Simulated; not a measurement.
# Zr4Al8C10, a composed functional: a self-consistent calculation at fixed positions

Program: an electronic-structure code (development build), plane waves with its own PAW datasets. The cell is a slab in vacuum. It was generated, and needn't be a real material.

## Input

Lengths are in Å, energies in eV and positions fractional. Keys for the starting density, mixing and convergence are left out.

```yaml
crystal:
  lattice:
    - [3.386463, 0.0, 0.0]
    - [1.661605, 14.165695, 0.0]
    - [0.0, 0.0, 22.02123389]
  atoms:
    - { symbol: Zr, position: [0.941801, 0.8784, 0.48131824] }
    - { symbol: Zr, position: [0.415676, 0.866104, 0.61400891] }
    - { symbol: Al, position: [0.590683, 0.517367, 0.42043192] }
    - { symbol: Al, position: [0.091788, 0.506648, 0.55792612] }
    - { symbol: Al, position: [0.360724, 0.047455, 0.44212138] }
    - { symbol: Al, position: [0.841422, 0.035577, 0.57830051] }
    - { symbol: C, position: [0.863122, 0.995953, 0.39850325] }
    - { symbol: C, position: [0.398233, 0.982065, 0.5345235] }
    - { symbol: C, position: [0.479655, 0.788546, 0.43346588] }
    - { symbol: C, position: [0.977427, 0.775382, 0.56499451] }
    - { symbol: Al, position: [0.778202, 0.209058, 0.40627461] }
    - { symbol: Al, position: [0.27054, 0.19005, 0.54008569] }
    - { symbol: Zr, position: [0.027691, 0.692687, 0.38599109] }
    - { symbol: Zr, position: [0.511955, 0.679625, 0.51708058] }
    - { symbol: C, position: [0.059189, 0.579478, 0.4672436] }
    - { symbol: C, position: [0.559071, 0.566616, 0.60114674] }
    - { symbol: C, position: [0.266379, 0.193414, 0.45210366] }
    - { symbol: C, position: [0.766385, 0.181, 0.58316384] }
    - { symbol: Al, position: [0.189208, 0.341207, 0.4566586] }
    - { symbol: Al, position: [0.706377, 0.324077, 0.589344] }
    - { symbol: C, position: [0.697955, 0.383433, 0.41617599] }
    - { symbol: C, position: [0.185079, 0.363545, 0.54722913] }
kpoints:
  mp_grid: { grid: [5, 2, 1], shift: [0.0, 0.5, 0.0] }
magnetization:
  spin_polarized: false
scf:
  occupations: { method: cold, width: 0.0641 }
  lower_state_search: "off"
hamiltonian:
  pseudopotentials: { kind: paw }
  xc: { exchange: r2scan, correlation: pbe }
efield:
  axis: 3
  dipole_correction: true
basis:
  ecutwfc: 500
```

## Result

- Free energy: -23609.1059 eV per cell, -1073.1412 eV per atom (its zero depends on the PAW datasets)
- Energy extrapolated to zero smearing: -23609.1062 eV per cell
- Valence electrons: 112
- k-points at the start of the run: 5
- Spin: not polarised

Electrons near each atom are the smooth valence density's integral over a sphere (radii in Å: Zr 1.40, Al 1.40, C 1.06). The spheres may overlap, only waves up to 11 Å⁻¹ are summed, and the values aren't ionic charges.

| Atom | Electrons |
|---|---|
| Zr 1 | 10.01 |
| Zr 2 | 9.89 |
| Al 3 | 2.42 |
| Al 4 | 2.38 |
| Al 5 | 2.52 |
| Al 6 | 2.43 |
| C 7 | 3.47 |
| C 8 | 3.81 |
| C 9 | 3.68 |
| C 10 | 3.69 |
| Al 11 | 2.30 |
| Al 12 | 2.93 |
| Zr 13 | 9.88 |
| Zr 14 | 9.99 |
| C 15 | 3.76 |
| C 16 | 3.42 |
| C 17 | 4.08 |
| C 18 | 3.93 |
| Al 19 | 2.84 |
| Al 20 | 2.47 |
| C 21 | 3.80 |
| C 22 | 3.93 |

Long-wave Fourier components of the smooth valence density, as its integral over the cell times exp(-iG·r), in electrons:

| h k l | d, Å | Re | Im |
|---|---|---|---|
| 0 0 1 | 22.021 | -98.2 | -0.29 |
| 0 1 0 | 14.166 | 5.65 | 25.4 |
| 0 1 1 | 11.914 | -4.00 | -17.2 |
| 0 1 -1 | 11.914 | -5.65 | -25.9 |
| 0 0 2 | 11.011 | 63.6 | 0.41 |
| 0 1 2 | 8.693 | 1.62 | 6.62 |
| 0 1 -2 | 8.693 | 4.00 | 18.4 |
| 0 0 3 | 7.340 | -23.9 | -0.30 |
| 0 2 0 | 7.083 | -12.5 | 4.15 |
| 0 2 1 | 6.743 | 4.47 | -1.23 |
| 0 2 -1 | 6.743 | 17.4 | -6.02 |
| 0 1 3 | 6.517 | 0.20 | 0.41 |
| 0 1 -3 | 6.517 | -1.65 | -7.20 |
| 0 2 2 | 5.957 | 1.66 | -0.90 |

This state isn't known to be the ground state.
